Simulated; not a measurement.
# Cu2Se2Co2O2, PBE +U: a self-consistent calculation at fixed positions

Program: an electronic-structure code (development build), plane waves with its own PAW datasets. The cell is a known structure type with other elements put in, then strained and with its atoms displaced. It was generated, and needn't be a real material.

## Input

Lengths are in Å, energies in eV and positions fractional. Keys for the starting density, mixing and convergence are left out.

```yaml
crystal:
  lattice:
    - [3.818163, -0.013895, -6.0e-05]
    - [-0.013895, 3.867945, -0.026755]
    - [-0.000135, -0.060518, 8.700846]
  atoms:
    - { symbol: Cu, position: [0.728873, 0.208526, 0.496222] }
    - { symbol: Cu, position: [0.264995, 0.754858, 0.476789] }
    - { symbol: Se, position: [0.213176, 0.250733, 0.324894] }
    - { symbol: Se, position: [0.730404, 0.743653, 0.64322] }
    - { symbol: Co, position: [0.225293, 0.748242, 0.000461] }
    - { symbol: Co, position: [0.740807, 0.24093, 0.024533] }
    - { symbol: O, position: [0.270375, 0.247872, 0.910184] }
    - { symbol: O, position: [0.762284, 0.716391, 0.077259] }
kpoints:
  mp_grid: { grid: [5, 5, 2], shift: [0.5, 0.5, 0.5] }
magnetization:
  spin_polarized: true
scf:
  occupations: { method: fermi_dirac }
hamiltonian:
  pseudopotentials: { kind: paw }
  xc: pbe
  hubbard:
    projectors: all-electron-ortho-atomic
    sites:
      - { species: Co, l: d, u_eff: 4.36 }
      - { species: Cu, l: d, u_eff: 4.54 }
basis:
  ecutwfc: 420
```

## Result

- Free energy: -35568.4079 eV per cell, -4446.0510 eV per atom (its zero depends on the PAW datasets)
- Energy extrapolated to zero smearing: -35568.3410 eV per cell
- Valence electrons: 116
- k-points at the start of the run: 25
- Spin: collinear
- Total spin moment of the cell: about -0.1 μB

Electrons near each atom are the smooth valence density's integral over a sphere (radii in Å: Cu 1.40, Se 1.40, Co 1.39, O 0.95). The spheres may overlap, only waves up to 11 Å⁻¹ are summed, and the values aren't ionic charges. The spin moments are the program's own, from other spheres that don't overlap.

| Atom | Electrons | Spin moment, μB |
|---|---|---|
| Cu 1 | 18.92 | -0.01 |
| Cu 2 | 18.93 | -0.01 |
| Se 3 | 15.08 | -0.01 |
| Se 4 | 15.12 | -0.01 |
| Co 5 | 16.48 | -2.42 |
| Co 6 | 16.53 | 2.40 |
| O 7 | 5.59 | 0.00 |
| O 8 | 5.72 | -0.01 |

Long-wave Fourier components of the smooth valence density, as its integral over the cell times exp(-iG·r), in electrons:

| h k l | d, Å | Re | Im |
|---|---|---|---|
| 0 0 1 | 8.700 | -10.4 | -6.84 |
| 0 0 2 | 4.350 | 54.8 | -0.60 |
| 0 1 0 | 3.868 | 3.71 | 0.39 |
| 1 0 0 | 3.818 | -1.22 | 0.30 |
| 0 1 -1 | 3.553 | 10.7 | -2.01 |
| 0 1 1 | 3.516 | -19.5 | -2.18 |
| 1 0 -1 | 3.496 | 18.7 | 1.70 |
| 1 0 1 | 3.496 | -10.1 | -5.67 |
| 0 1 -2 | 2.910 | -15.1 | 3.62 |
| 0 0 3 | 2.900 | 15.9 | -6.47 |
| 0 1 2 | 2.871 | 23.4 | 6.10 |
| 1 0 -2 | 2.870 | -36.1 | 2.17 |
| 1 0 2 | 2.869 | 29.8 | 6.51 |
| 1 -1 0 | 2.727 | -22.9 | 2.38 |

This state isn't known to be the ground state.
